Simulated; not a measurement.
# Li2S2H2, a composed functional: a self-consistent calculation at fixed positions

Program: an electronic-structure code (development build), plane waves with its own PAW datasets. The cell matches entry 1532758 of the Crystallography Open Database, at 0.985 times its volume per atom.

## Input

Lengths are in Å, energies in eV and positions fractional. Keys for the starting density, mixing and convergence are left out.

```yaml
crystal:
  lattice:
    - [-6.125885, 0.0, 0.0]
    - [0.0, -2.795062, 2.743513]
    - [0.0, 2.795062, 2.743513]
  atoms:
    - { symbol: Li, position: [0.5, 0.50166, 0.50166] }
    - { symbol: Li, position: [0.0, 0.50166, 0.50166] }
    - { symbol: S, position: [0.25, 0.47534, 0.99876] }
    - { symbol: S, position: [0.75, 0.99876, 0.47534] }
    - { symbol: H, position: [0.75, 0.98349, 0.13309] }
    - { symbol: H, position: [0.25, 0.13309, 0.98349] }
kpoints:
  mp_grid: { grid: [2, 3, 3], shift: [0, 0, 0] }
magnetization:
  spin_polarized: false
scf:
  occupations: { method: cold, width: 0.0144 }
hamiltonian:
  pseudopotentials: { kind: paw }
  xc: { exchange: pbe, correlation: pbe, exx: { coeff: 0.123 } }
basis:
  ecutwfc: 420
```

## Result

The hybrid ran on the mesh above. Its free energy and density were then corrected to a 3×5×5 mesh, by adding the change that a PBE run showed between the two meshes.

- Free energy: -2250.8606 eV per cell, -375.1434 eV per atom (its zero depends on the PAW datasets)
- Valence electrons: 20
- k-points at the start of the run: 8
- Spin: not polarised

Electrons near each atom are the smooth valence density's integral over a sphere (radii in Å: Li 1.40, S 1.32, H 0.66). The spheres may overlap, only waves up to 11 Å⁻¹ are summed, and the values aren't ionic charges.

| Atom | Electrons |
|---|---|
| Li 1 | 2.78 |
| Li 2 | 2.78 |
| S 3 | 5.55 |
| S 4 | 5.55 |
| H 5 | 0.76 |
| H 6 | 0.76 |

Long-wave Fourier components of the smooth valence density, as its integral over the cell times exp(-iG·r), in electrons:

| h k l | d, Å | Re | Im |
|---|---|---|---|
| 0 0 1 | 3.916 | -3.11 | -1.02 |
| 0 1 0 | 3.916 | -3.11 | -1.02 |
| 1 0 1 | 3.299 | 1.10 | -6.42 |
| 1 0 -1 | 3.299 | -1.10 | -6.42 |
| 1 1 0 | 3.299 | -1.10 | 6.42 |
| 1 -1 0 | 3.299 | 1.10 | 6.42 |
| 2 0 0 | 3.063 | -2.82 | 0.00 |
| 0 1 -1 | 2.795 | -0.46 | 0.00 |
| 0 1 1 | 2.744 | -0.16 | -1.67 |
| 1 1 -1 | 2.543 | -1.49 | 0.00 |
| 1 -1 1 | 2.543 | 1.49 | 0.00 |
| 2 0 1 | 2.413 | -3.99 | 0.65 |
| 2 0 -1 | 2.413 | -3.99 | -0.65 |
| 2 1 0 | 2.413 | -3.99 | 0.65 |

This state isn't known to be the ground state.
